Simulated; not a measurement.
# Cl8KI3, r2SCAN: a self-consistent calculation at fixed positions

Program: an electronic-structure code (development build), plane waves with its own PAW datasets. The cell is a known structure type with other elements put in, at an estimated volume. It was generated, and needn't be a real material.

## Input

Lengths are in Å, energies in eV and positions fractional. Keys for the starting density, mixing and convergence are left out.

```yaml
crystal:
  lattice:
    - [7.074866, 0.0, 0.0]
    - [1.039352, 7.021515, 0.0]
    - [0.970375, 0.079921, 7.713386]
  atoms:
    - { symbol: Cl, position: [0.50023, 0.24321, 0.91687] }
    - { symbol: Cl, position: [0.49977, 0.75679, 0.08313] }
    - { symbol: Cl, position: [0.83411, 0.22296, 0.49312] }
    - { symbol: Cl, position: [0.16589, 0.77704, 0.50688] }
    - { symbol: Cl, position: [0.71984, 0.70372, 0.43366] }
    - { symbol: Cl, position: [0.28016, 0.29628, 0.56634] }
    - { symbol: K, position: [0.0, 0.5, 0.5] }
    - { symbol: I, position: [0.0, 0.0, 0.0] }
    - { symbol: I, position: [0.65577, 0.2333, 0.16952] }
    - { symbol: I, position: [0.34423, 0.7667, 0.83048] }
    - { symbol: Cl, position: [0.10925, 0.46646, 0.20112] }
    - { symbol: Cl, position: [0.89075, 0.53354, 0.79888] }
kpoints:
  mp_grid: { grid: [3, 3, 3], shift: [0.0, 0.5, 0.0] }
magnetization:
  spin_polarized: false
scf:
  occupations: { method: fermi_dirac }
  lower_state_search: "off"
hamiltonian:
  pseudopotentials: { kind: paw }
  xc: r2scan
basis:
  ecutwfc: 500
```

## Result

- Free energy: -32792.0157 eV per cell, -2732.6680 eV per atom (its zero depends on the PAW datasets)
- Energy extrapolated to zero smearing: -32791.7093 eV per cell
- Valence electrons: 116
- k-points at the start of the run: 14
- Spin: not polarised

Electrons near each atom are the smooth valence density's integral over a sphere (radii in Å: Cl 1.28, K 1.40, I 1.40). The spheres may overlap, only waves up to 11 Å⁻¹ are summed, and the values aren't ionic charges.

| Atom | Electrons |
|---|---|
| Cl 1 | 6.14 |
| Cl 2 | 6.14 |
| Cl 3 | 6.08 |
| Cl 4 | 6.08 |
| Cl 5 | 6.06 |
| Cl 6 | 6.06 |
| K 7 | 8.59 |
| I 8 | 14.90 |
| I 9 | 14.87 |
| I 10 | 14.87 |
| Cl 11 | 6.07 |
| Cl 12 | 6.07 |

Long-wave Fourier components of the smooth valence density, as its integral over the cell times exp(-iG·r), in electrons:

| h k l | d, Å | Re | Im |
|---|---|---|---|
| 0 0 1 | 7.713 | 12.6 | 0.00 |
| 0 1 0 | 7.021 | -2.65 | 0.00 |
| 1 0 0 | 6.946 | 7.48 | 0.00 |
| 1 0 1 | 5.507 | 6.68 | 0.00 |
| 1 1 0 | 5.337 | 18.0 | 0.00 |
| 0 1 1 | 5.219 | 3.75 | 0.00 |
| 0 1 -1 | 5.166 | 37.1 | 0.00 |
| 1 0 -1 | 4.875 | -28.4 | 0.00 |
| 1 -1 0 | 4.617 | -21.1 | 0.00 |
| 1 1 1 | 4.614 | 37.0 | 0.00 |
| 1 1 -1 | 4.194 | 12.6 | 0.00 |
| 1 -1 1 | 4.098 | 6.23 | 0.00 |
| 0 0 2 | 3.857 | 17.9 | 0.00 |
| 1 -1 -1 | 3.838 | 3.04 | 0.00 |

This state isn't known to be the ground state.
